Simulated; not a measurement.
# Te6Cs2Pd, r2SCAN: a self-consistent calculation at fixed positions

Program: an electronic-structure code (development build), plane waves with its own PAW datasets. The cell is a known structure type with other elements put in, then strained and with its atoms displaced. It was generated, and needn't be a real material.

## Input

Lengths are in Å, energies in eV and positions fractional. Keys for the starting density, mixing and convergence are left out.

```yaml
crystal:
  lattice:
    - [0.172841, 5.328575, 5.183706]
    - [5.390814, -0.059292, 5.415839]
    - [5.246443, 5.416336, 0.085079]
  atoms:
    - { symbol: Te, position: [0.764143, 0.231753, 0.229209] }
    - { symbol: Te, position: [0.215224, 0.801896, 0.213933] }
    - { symbol: Te, position: [0.213914, 0.760365, 0.758697] }
    - { symbol: Te, position: [0.792468, 0.214061, 0.74036] }
    - { symbol: Te, position: [0.224824, 0.239293, 0.777788] }
    - { symbol: Te, position: [0.747674, 0.760327, 0.266783] }
    - { symbol: Cs, position: [0.241951, 0.269061, 0.243968] }
    - { symbol: Cs, position: [0.703694, 0.772189, 0.721512] }
    - { symbol: Pd, position: [0.978045, 0.005432, 0.00274] }
kpoints:
  mp_grid: { grid: [3, 3, 3], shift: [0.5, 0.5, 0.5] }
magnetization:
  spin_polarized: false
scf:
  occupations: { method: fermi_dirac }
  lower_state_search: "off"
hamiltonian:
  pseudopotentials: { kind: paw }
  xc: r2scan
basis:
  ecutwfc: 500
```

## Result

- Free energy: -60327.2719 eV per cell, -6703.0302 eV per atom (its zero depends on the PAW datasets)
- Energy extrapolated to zero smearing: -60327.1259 eV per cell
- Valence electrons: 132
- k-points at the start of the run: 14
- Spin: not polarised

Electrons near each atom are the smooth valence density's integral over a sphere (radii in Å: Te 1.40, Cs 1.40, Pd 1.40). The spheres may overlap, only waves up to 11 Å⁻¹ are summed, and the values aren't ionic charges.

| Atom | Electrons |
|---|---|
| Te 1 | 14.15 |
| Te 2 | 14.12 |
| Te 3 | 14.05 |
| Te 4 | 14.11 |
| Te 5 | 14.06 |
| Te 6 | 14.09 |
| Cs 7 | 6.73 |
| Cs 8 | 6.74 |
| Pd 9 | 18.11 |

Long-wave Fourier components of the smooth valence density, as its integral over the cell times exp(-iG·r), in electrons:

| h k l | d, Å | Re | Im |
|---|---|---|---|
| 0 1 0 | 6.284 | 28.1 | -0.85 |
| 1 1 1 | 6.193 | 23.2 | 1.83 |
| 0 0 1 | 6.052 | 20.8 | -0.08 |
| 1 0 0 | 5.922 | 27.0 | 2.24 |
| 1 0 1 | 5.401 | 31.5 | -3.05 |
| 1 1 0 | 5.248 | 29.5 | -0.68 |
| 0 1 1 | 5.225 | 29.0 | -3.36 |
| 1 2 1 | 3.820 | -0.03 | -1.03 |
| 0 1 -1 | 3.817 | 1.71 | -1.71 |
| 1 1 2 | 3.768 | -0.08 | -9.57 |
| 1 -1 0 | 3.743 | 2.54 | 5.24 |
| 2 1 1 | 3.712 | -0.79 | 8.17 |
| 1 0 -1 | 3.596 | 0.06 | -6.49 |
| 1 -1 1 | 3.276 | 3.39 | -0.39 |

This state isn't known to be the ground state.
